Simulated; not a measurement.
# Cu2O4Cr2, PBE: a self-consistent calculation at fixed positions

Program: an electronic-structure code (development build), plane waves with its own PAW datasets. The cell is disordered. It was generated, and needn't be a real material.

## Input

Lengths are in Å, energies in eV and positions fractional. Keys for the starting density, mixing and convergence are left out.

```yaml
crystal:
  lattice:
    - [4.24775, 0.063959, -0.700907]
    - [-0.185199, 4.756067, -0.048461]
    - [-0.259973, -0.413615, 4.680794]
  atoms:
    - { symbol: Cu, position: [0.30842, 0.326979, 0.291872] }
    - { symbol: Cu, position: [0.11355, 0.814177, 0.051732] }
    - { symbol: O, position: [0.822591, 0.144547, 0.337975] }
    - { symbol: O, position: [0.549461, 0.971635, 0.595771] }
    - { symbol: O, position: [0.035916, 0.073439, 0.684044] }
    - { symbol: O, position: [0.211744, 0.417686, 0.816481] }
    - { symbol: Cr, position: [0.859012, 0.629402, 0.473701] }
    - { symbol: Cr, position: [0.734305, 0.345871, 0.918725] }
kpoints:
  mp_grid: { grid: [4, 4, 4], shift: [0.5, 0.0, 0.0] }
magnetization:
  spin_polarized: false
scf:
  occupations: { method: fermi_dirac }
  lower_state_search: "off"
hamiltonian:
  pseudopotentials: { kind: paw }
  xc: pbe
basis:
  ecutwfc: 420
```

## Result

- Free energy: -22261.1066 eV per cell, -2782.6383 eV per atom (its zero depends on the PAW datasets)
- Energy extrapolated to zero smearing: -22260.9293 eV per cell
- Valence electrons: 90
- k-points at the start of the run: 32
- Spin: not polarised

Electrons near each atom are the smooth valence density's integral over a sphere (radii in Å: Cu 1.40, O 0.95, Cr 1.40). The spheres may overlap, only waves up to 11 Å⁻¹ are summed, and the values aren't ionic charges.

| Atom | Electrons |
|---|---|
| Cu 1 | 18.39 |
| Cu 2 | 18.35 |
| O 3 | 5.45 |
| O 4 | 5.40 |
| O 5 | 5.45 |
| O 6 | 5.50 |
| Cr 7 | 13.08 |
| Cr 8 | 13.14 |

Long-wave Fourier components of the smooth valence density, as its integral over the cell times exp(-iG·r), in electrons:

| h k l | d, Å | Re | Im |
|---|---|---|---|
| 0 1 0 | 4.733 | -7.22 | -8.59 |
| 0 0 1 | 4.569 | 3.13 | -9.71 |
| 1 0 0 | 4.198 | 15.9 | -6.26 |
| 1 0 -1 | 3.501 | 19.5 | -10.4 |
| 0 1 -1 | 3.471 | 3.73 | -0.12 |
| 1 -1 0 | 3.212 | 3.64 | -16.8 |
| 0 1 1 | 3.130 | -2.21 | 7.30 |
| 1 1 0 | 3.075 | 2.60 | 14.1 |
| 1 1 -1 | 2.873 | 14.6 | -3.27 |
| 1 0 1 | 2.799 | -5.46 | -7.72 |
| 1 -1 -1 | 2.759 | -7.96 | -0.28 |
| 1 -1 1 | 2.513 | -14.7 | -21.9 |
| 0 2 0 | 2.367 | -12.7 | 17.3 |
| 1 1 1 | 2.317 | 38.0 | 5.66 |

This state isn't known to be the ground state.
